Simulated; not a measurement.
# Lu3GeIn2Mn3, a composed functional: a self-consistent calculation at fixed positions

Program: an electronic-structure code (development build), plane waves with its own PAW datasets. The cell is a known structure type with other elements put in, then strained and with its atoms displaced. It was generated, and needn't be a real material.

## Input

Lengths are in Å, energies in eV and positions fractional. Keys for the starting density, mixing and convergence are left out.

```yaml
crystal:
  lattice:
    - [3.559432, 6.094328, -0.056369]
    - [-3.508806, 6.065099, -0.020425]
    - [-0.021935, -0.027057, 4.309394]
  atoms:
    - { symbol: Lu, position: [0.556872, 0.405531, 0.483925] }
    - { symbol: Lu, position: [0.418068, 0.030126, 0.484908] }
    - { symbol: Lu, position: [0.994619, 0.558867, 0.516206] }
    - { symbol: Ge, position: [0.000988, 0.013186, 0.509065] }
    - { symbol: In, position: [0.303608, 0.361498, 0.961857] }
    - { symbol: In, position: [0.649246, 0.661561, 0.03951] }
    - { symbol: Mn, position: [0.241116, 0.722025, 0.029537] }
    - { symbol: Mn, position: [0.741156, 0.999672, 0.991443] }
    - { symbol: Mn, position: [0.997462, 0.228897, 0.982241] }
kpoints:
  mp_grid: { grid: [3, 3, 4], shift: [0.5, 0.0, 0.5] }
magnetization:
  spin_polarized: false
scf:
  occupations: { method: gaussian, width: 0.0109 }
  lower_state_search: "off"
hamiltonian:
  pseudopotentials: { kind: paw }
  xc: { exchange: rpw86, correlation: lyp }
basis:
  ecutwfc: 420
```

## Result

- Free energy: -71753.1631 eV per cell, -7972.5737 eV per atom (its zero depends on the PAW datasets)
- Energy extrapolated to zero smearing: -71753.1618 eV per cell
- Valence electrons: 160
- k-points at the start of the run: 18
- Spin: not polarised

Electrons near each atom are the smooth valence density's integral over a sphere (radii in Å: Lu 1.40, Ge 1.40, In 1.40, Mn 1.40). The spheres may overlap, only waves up to 11 Å⁻¹ are summed, and the values aren't ionic charges.

| Atom | Electrons |
|---|---|
| Lu 1 | 22.96 |
| Lu 2 | 22.94 |
| Lu 3 | 22.96 |
| Ge 4 | 12.97 |
| In 5 | 12.04 |
| In 6 | 11.78 |
| Mn 7 | 14.41 |
| Mn 8 | 14.23 |
| Mn 9 | 14.33 |

Long-wave Fourier components of the smooth valence density, as its integral over the cell times exp(-iG·r), in electrons:

| h k l | d, Å | Re | Im |
|---|---|---|---|
| 1 0 0 | 6.132 | -2.21 | -3.85 |
| 0 1 0 | 6.089 | -4.99 | -8.81 |
| 1 1 0 | 6.079 | -3.41 | 6.86 |
| 0 0 1 | 4.309 | -16.1 | -1.58 |
| 1 0 -1 | 3.551 | 7.43 | -6.29 |
| 1 1 -1 | 3.536 | 14.4 | 2.11 |
| 1 -1 0 | 3.534 | -4.04 | -5.88 |
| 2 1 0 | 3.528 | -2.84 | 0.94 |
| 0 1 1 | 3.521 | 9.78 | 8.22 |
| 0 1 -1 | 3.513 | 0.28 | 8.98 |
| 1 2 0 | 3.503 | -5.77 | -11.5 |
| 1 0 1 | 3.501 | 8.67 | 8.82 |
| 1 1 1 | 3.495 | 7.79 | -4.95 |
| 2 0 0 | 3.066 | 30.4 | -0.03 |

This state isn't known to be the ground state.
